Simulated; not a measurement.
# LaGe2Rh2, r2SCAN: a self-consistent calculation at fixed positions

Program: an electronic-structure code (development build), plane waves with its own PAW datasets. The cell is a known structure type with other elements put in, at an estimated volume. It was generated, and needn't be a real material.

## Input

Lengths are in Å, energies in eV and positions fractional. Keys for the starting density, mixing and convergence are left out.

```yaml
crystal:
  lattice:
    - [0.0, 4.32919, 0.0]
    - [4.32919, 0.0, 0.0]
    - [2.164595, 2.164595, -5.086257]
  atoms:
    - { symbol: La, position: [0.0, 0.0, 0.0] }
    - { symbol: Ge, position: [0.375, 0.375, 0.25] }
    - { symbol: Ge, position: [0.625, 0.625, 0.75] }
    - { symbol: Rh, position: [0.75, 0.25, 0.5] }
    - { symbol: Rh, position: [0.25, 0.75, 0.5] }
kpoints:
  mp_grid: { grid: [5, 5, 4], shift: [0.5, 0.5, 0.0] }
magnetization:
  spin_polarized: false
scf:
  occupations: { method: gaussian, width: 0.0641 }
  lower_state_search: "off"
hamiltonian:
  pseudopotentials: { kind: paw }
  xc: r2scan
basis:
  ecutwfc: 500
```

## Result

- Free energy: -27705.6978 eV per cell, -5541.1396 eV per atom (its zero depends on the PAW datasets)
- Energy extrapolated to zero smearing: -27705.6917 eV per cell
- Valence electrons: 73
- k-points at the start of the run: 33
- Spin: not polarised

Electrons near each atom are the smooth valence density's integral over a sphere (radii in Å: La 1.40, Ge 1.40, Rh 1.40). The spheres may overlap, only waves up to 11 Å⁻¹ are summed, and the values aren't ionic charges.

| Atom | Electrons |
|---|---|
| La 1 | 8.15 |
| Ge 2 | 13.27 |
| Ge 3 | 13.27 |
| Rh 4 | 16.37 |
| Rh 5 | 16.37 |

Long-wave Fourier components of the smooth valence density, as its integral over the cell times exp(-iG·r), in electrons:

| h k l | d, Å | Re | Im |
|---|---|---|---|
| 0 0 1 | 5.086 | -21.3 | 0.00 |
| 0 1 0 | 3.983 | -9.82 | 0.00 |
| 0 1 1 | 3.983 | -9.82 | 0.00 |
| 1 0 0 | 3.983 | -9.82 | 0.00 |
| 1 0 1 | 3.983 | -9.82 | 0.00 |
| 1 1 1 | 3.061 | 1.76 | 0.00 |
| 1 -1 0 | 3.061 | 1.76 | 0.00 |
| 0 1 2 | 2.670 | 15.9 | 0.00 |
| 0 1 -1 | 2.670 | 15.9 | 0.00 |
| 1 0 2 | 2.670 | 15.9 | 0.00 |
| 1 0 -1 | 2.670 | 15.9 | 0.00 |
| 1 1 0 | 2.623 | 21.9 | 0.00 |
| 1 1 2 | 2.623 | 21.9 | 0.00 |
| 1 -1 1 | 2.623 | 21.9 | 0.00 |

This state isn't known to be the ground state.
